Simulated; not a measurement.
# Cs2Ni2Cl6, r2SCAN: a self-consistent calculation at fixed positions

Program: an electronic-structure code (development build), plane waves with its own PAW datasets. The cell matches entry 2007344 of the Crystallography Open Database, at 1.009 times its volume per atom.

## Input

Lengths are in Å, energies in eV and positions fractional. Keys for the starting density, mixing and convergence are left out.

```yaml
crystal:
  lattice:
    - [7.19305497, 0.0, 0.0]
    - [-3.59652748, 6.22937017, 0.0]
    - [0.0, 0.0, 5.96228123]
  atoms:
    - { symbol: Cs, position: [0.3333, 0.6667, 0.75] }
    - { symbol: Cs, position: [0.6666, 0.3333, 0.25] }
    - { symbol: Ni, position: [0.0, 0.0, 0.0] }
    - { symbol: Ni, position: [0.0, 0.0, 0.5] }
    - { symbol: Cl, position: [0.15346, 0.30692, 0.25] }
    - { symbol: Cl, position: [0.84654, 0.15346, 0.75] }
    - { symbol: Cl, position: [0.69308, 0.84654, 0.25] }
    - { symbol: Cl, position: [0.84654, 0.69308, 0.75] }
    - { symbol: Cl, position: [0.15346, 0.84654, 0.25] }
    - { symbol: Cl, position: [0.30692, 0.15346, 0.75] }
kpoints:
  mp_grid: { grid: [3, 3, 3], shift: [0.0, 0.0, 0.0] }
magnetization:
  spin_polarized: false
scf:
  occupations: { method: fermi_dirac, width: 0.1468 }
  lower_state_search: "off"
hamiltonian:
  pseudopotentials: { kind: paw }
  xc: r2scan
basis:
  ecutwfc: 500
```

## Result

- Free energy: -29577.2608 eV per cell, -2957.7261 eV per atom (its zero depends on the PAW datasets)
- Energy extrapolated to zero smearing: -29576.9160 eV per cell
- Valence electrons: 96
- k-points at the start of the run: 8
- Spin: not polarised

Electrons near each atom are the smooth valence density's integral over a sphere (radii in Å: Cs 1.40, Ni 1.38, Cl 1.28). The spheres may overlap, only waves up to 11 Å⁻¹ are summed, and the values aren't ionic charges.

| Atom | Electrons |
|---|---|
| Cs 1 | 6.69 |
| Cs 2 | 6.69 |
| Ni 3 | 17.35 |
| Ni 4 | 17.35 |
| Cl 5 | 6.24 |
| Cl 6 | 6.24 |
| Cl 7 | 6.24 |
| Cl 8 | 6.24 |
| Cl 9 | 6.24 |
| Cl 10 | 6.24 |

Long-wave Fourier components of the smooth valence density, as its integral over the cell times exp(-iG·r), in electrons:

| h k l | d, Å | Re | Im |
|---|---|---|---|
| 0 1 0 | 6.229 | 36.0 | 0.00 |
| 1 0 0 | 6.229 | 36.0 | 0.00 |
| 1 -1 0 | 6.229 | 36.0 | 0.00 |
| 0 1 1 | 4.307 | -1.63 | 0.00 |
| 0 1 -1 | 4.307 | 1.63 | 0.00 |
| 1 0 1 | 4.307 | 1.62 | 0.00 |
| 1 0 -1 | 4.307 | -1.62 | 0.00 |
| 1 -1 1 | 4.307 | -1.62 | 0.00 |
| 1 -1 -1 | 4.307 | 1.62 | 0.00 |
| 1 1 0 | 3.596 | 28.9 | 0.00 |
| 1 -2 0 | 3.596 | 28.9 | 0.00 |
| 2 -1 0 | 3.596 | 28.9 | 0.01 |
| 0 2 0 | 3.115 | 13.5 | 0.00 |
| 2 0 0 | 3.115 | 13.5 | 0.00 |

This state isn't known to be the ground state.
